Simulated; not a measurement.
# CrF6K2Na, a composed functional: a self-consistent calculation at fixed positions

Program: an electronic-structure code (development build), plane waves with its own PAW datasets. The cell matches entry 1518171 of the Crystallography Open Database, at 0.981 times its volume per atom.

## Input

Lengths are in Å, energies in eV and positions fractional. Keys for the starting density, mixing and convergence are left out.

```yaml
crystal:
  lattice:
    - [0.0, 4.11132, 4.11132]
    - [4.11132, 0.0, 4.11132]
    - [4.11132, 4.11132, 0.0]
  atoms:
    - { symbol: Cr, position: [0.0, 0.0, 0.0] }
    - { symbol: F, position: [0.7707, 0.2293, 0.2293] }
    - { symbol: F, position: [0.2293, 0.7707, 0.2293] }
    - { symbol: F, position: [0.2293, 0.7707, 0.7707] }
    - { symbol: F, position: [0.7707, 0.2293, 0.7707] }
    - { symbol: F, position: [0.2293, 0.2293, 0.7707] }
    - { symbol: F, position: [0.7707, 0.7707, 0.2293] }
    - { symbol: K, position: [0.25, 0.25, 0.25] }
    - { symbol: K, position: [0.75, 0.75, 0.75] }
    - { symbol: Na, position: [0.5, 0.5, 0.5] }
kpoints:
  mp_grid: { grid: [2, 2, 2], shift: [0, 0, 0] }
magnetization:
  spin_polarized: false
scf:
  occupations: { method: fermi_dirac }
hamiltonian:
  pseudopotentials: { kind: paw }
  xc:
    exchange: pbe
    correlation: pbe
    exx: { coeff: 0.187, omega: 0.272 }
basis:
  ecutwfc: 420
```

## Result

The hybrid ran on the mesh above. Its free energy and density were then corrected to a 4×4×4 mesh, by adding the change that a PBE run showed between the two meshes.

- Free energy: -12798.1616 eV per cell, -1279.8162 eV per atom (its zero depends on the PAW datasets)
- Valence electrons: 83
- k-points at the start of the run: 3
- Spin: not polarised

Electrons near each atom are the smooth valence density's integral over a sphere (radii in Å: Cr 1.40, F 0.96, K 1.40, Na 1.40). The spheres may overlap, only waves up to 11 Å⁻¹ are summed, and the values aren't ionic charges.

| Atom | Electrons |
|---|---|
| Cr 1 | 14.66 |
| F 2 | 6.77 |
| F 3 | 6.77 |
| F 4 | 6.77 |
| F 5 | 6.77 |
| F 6 | 6.77 |
| F 7 | 6.77 |
| K 8 | 7.82 |
| K 9 | 7.82 |
| Na 10 | 8.54 |

Long-wave Fourier components of the smooth valence density, as its integral over the cell times exp(-iG·r), in electrons:

| h k l | d, Å | Re | Im |
|---|---|---|---|
| 0 0 1 | 4.747 | 8.74 | 0.00 |
| 0 1 0 | 4.747 | 8.74 | 0.00 |
| 1 0 0 | 4.747 | 8.74 | 0.00 |
| 1 1 1 | 4.747 | 8.74 | 0.00 |
| 0 1 1 | 4.111 | 18.5 | 0.00 |
| 1 0 1 | 4.111 | 18.5 | 0.00 |
| 1 1 0 | 4.111 | 18.5 | 0.00 |
| 0 1 -1 | 2.907 | 15.3 | 0.00 |
| 1 0 -1 | 2.907 | 15.3 | 0.00 |
| 1 1 2 | 2.907 | 15.3 | 0.00 |
| 1 2 1 | 2.907 | 15.3 | 0.00 |
| 1 -1 0 | 2.907 | 15.3 | 0.00 |
| 2 1 1 | 2.907 | 15.3 | 0.00 |
| 0 1 2 | 2.479 | 0.75 | 0.00 |

This state isn't known to be the ground state.
